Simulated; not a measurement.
# IrO5C3, revPBE: a self-consistent calculation at fixed positions

Program: an electronic-structure code (development build), plane waves with its own PAW datasets. The system is an isolated atom, molecule or cluster in a periodic box.

## Input

Lengths are in Å, energies in eV and positions fractional. Keys for the starting density, mixing and convergence are left out.

```yaml
crystal:
  lattice:
    - [15.018028, 0.0, 0.0]
    - [0.0, 14.901619, 0.0]
    - [0.0, 0.0, 14.766934]
  atoms:
    - { symbol: Ir, position: [0.498799643, 0.498022724, 0.450315449] }
    - { symbol: O, position: [0.583123229, 0.583200255, 0.452823641] }
    - { symbol: O, position: [0.470633719, 0.446500938, 0.355619619] }
    - { symbol: C, position: [0.43825729, 0.472377806, 0.575116571] }
    - { symbol: O, position: [0.4061648, 0.455847754, 0.644380381] }
    - { symbol: C, position: [0.403874714, 0.594215725, 0.423944867] }
    - { symbol: O, position: [0.34967384, 0.647594572, 0.407686552] }
    - { symbol: C, position: [0.596628366, 0.402592365, 0.480896214] }
    - { symbol: O, position: [0.65032616, 0.352405428, 0.496687513] }
kpoints:
  mp_grid: { grid: [1, 1, 1], shift: [0.0, 0.0, 0.0] }
magnetization:
  spin_polarized: false
scf:
  occupations: { method: fermi_dirac }
  lower_state_search: "off"
hamiltonian:
  pseudopotentials: { kind: paw }
  xc: revpbe
total_charge: -1
basis:
  ecutwfc: 420
```

## Result

- Free energy: -15536.7897 eV per cell, -1726.3100 eV per atom (its zero depends on the PAW datasets)
- Energy extrapolated to zero smearing: -15536.7388 eV per cell
- Valence electrons: 60
- k-points at the start of the run: 1
- Spin: not polarised

Electrons near each atom are the smooth valence density's integral over a sphere (radii in Å: Ir 1.40, O 0.95, C 1.06). The spheres may overlap, only waves up to 11 Å⁻¹ are summed, and the values aren't ionic charges.

| Atom | Electrons |
|---|---|
| Ir 1 | 17.26 |
| O 2 | 5.66 |
| O 3 | 5.87 |
| C 4 | 4.81 |
| O 5 | 6.00 |
| C 6 | 4.76 |
| O 7 | 5.96 |
| C 8 | 4.95 |
| O 9 | 6.04 |

Long-wave Fourier components of the smooth valence density, as its integral over the cell times exp(-iG·r), in electrons:

| h k l | d, Å | Re | Im |
|---|---|---|---|
| 1 0 0 | 15.018 | -50.1 | -2.98 |
| 0 1 0 | 14.902 | -51.1 | -1.49 |
| 0 0 1 | 14.767 | -51.0 | -10.9 |
| 1 1 0 | 10.578 | 50.8 | 4.67 |
| 1 -1 0 | 10.578 | 37.0 | 1.63 |
| 1 0 1 | 10.530 | 42.4 | 9.63 |
| 1 0 -1 | 10.530 | 42.5 | -9.37 |
| 0 1 1 | 10.489 | 47.2 | 9.70 |
| 0 1 -1 | 10.489 | 39.1 | -7.56 |
| 1 1 1 | 8.599 | -47.0 | -12.4 |
| 1 1 -1 | 8.599 | -40.2 | 9.21 |
| 1 -1 1 | 8.599 | -28.8 | -4.92 |
| 1 -1 -1 | 8.599 | -31.9 | 5.10 |
| 2 0 0 | 7.509 | 27.5 | 5.10 |

This state isn't known to be the ground state.
